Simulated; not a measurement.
# Y3Zn3Ru3, PBE: a self-consistent calculation at fixed positions

Program: an electronic-structure code (development build), plane waves with its own PAW datasets. The cell is a known structure type with other elements put in, then strained and with its atoms displaced. It was generated, and needn't be a real material.

## Input

Lengths are in Å, energies in eV and positions fractional. Keys for the starting density, mixing and convergence are left out.

```yaml
crystal:
  lattice:
    - [3.695244, 6.435203, -0.003152]
    - [-3.562699, 6.358678, 0.091228]
    - [-0.050978, 0.027466, 3.897883]
  atoms:
    - { symbol: "Y", position: [0.600421, 0.403213, 0.493636] }
    - { symbol: "Y", position: [0.406144, 0.999771, 0.506606] }
    - { symbol: "Y", position: [0.005388, 0.587833, 0.498154] }
    - { symbol: Zn, position: [0.334726, 0.336242, 0.001527] }
    - { symbol: Zn, position: [0.669477, 0.67593, 0.990511] }
    - { symbol: Zn, position: [0.986554, 0.006142, 0.520446] }
    - { symbol: Ru, position: [0.260501, 0.740595, 0.998759] }
    - { symbol: Ru, position: [0.750685, 0.00182, 0.988522] }
    - { symbol: Ru, position: [0.004484, 0.240216, 0.986965] }
kpoints:
  mp_grid: { grid: [3, 3, 5], shift: [0.5, 0.5, 0.0] }
magnetization:
  spin_polarized: false
scf:
  occupations: { method: fermi_dirac }
  lower_state_search: "off"
hamiltonian:
  pseudopotentials: { kind: paw }
  xc: pbe
basis:
  ecutwfc: 420
```

## Result

- Free energy: -39140.8225 eV per cell, -4348.9803 eV per atom (its zero depends on the PAW datasets)
- Energy extrapolated to zero smearing: -39140.7009 eV per cell
- Valence electrons: 117
- k-points at the start of the run: 23
- Spin: not polarised

Electrons near each atom are the smooth valence density's integral over a sphere (radii in Å: Y 1.40, Zn 1.40, Ru 1.40). The spheres may overlap, only waves up to 11 Å⁻¹ are summed, and the values aren't ionic charges.

| Atom | Electrons |
|---|---|
| Y 1 | 8.86 |
| Y 2 | 8.84 |
| Y 3 | 8.83 |
| Zn 4 | 11.42 |
| Zn 5 | 11.41 |
| Zn 6 | 11.53 |
| Ru 7 | 14.89 |
| Ru 8 | 14.93 |
| Ru 9 | 14.91 |

Long-wave Fourier components of the smooth valence density, as its integral over the cell times exp(-iG·r), in electrons:

| h k l | d, Å | Re | Im |
|---|---|---|---|
| 1 1 0 | 6.395 | 8.49 | 0.75 |
| 1 0 0 | 6.369 | 7.63 | 0.70 |
| 0 1 0 | 6.254 | 8.56 | -0.59 |
| 0 0 1 | 3.897 | 24.6 | 3.58 |
| 2 1 0 | 3.710 | 7.71 | -8.89 |
| 1 2 0 | 3.642 | 8.21 | 7.03 |
| 1 -1 0 | 3.627 | 8.67 | 12.9 |
| 0 1 1 | 3.352 | -2.80 | 3.11 |
| 1 1 1 | 3.349 | -2.48 | 0.81 |
| 1 0 -1 | 3.348 | -3.07 | -2.67 |
| 1 1 -1 | 3.307 | -4.00 | -0.44 |
| 1 0 1 | 3.300 | -5.18 | 0.76 |
| 0 1 -1 | 3.264 | -3.27 | -1.40 |
| 2 2 0 | 3.198 | 0.50 | 0.90 |

This state isn't known to be the ground state.
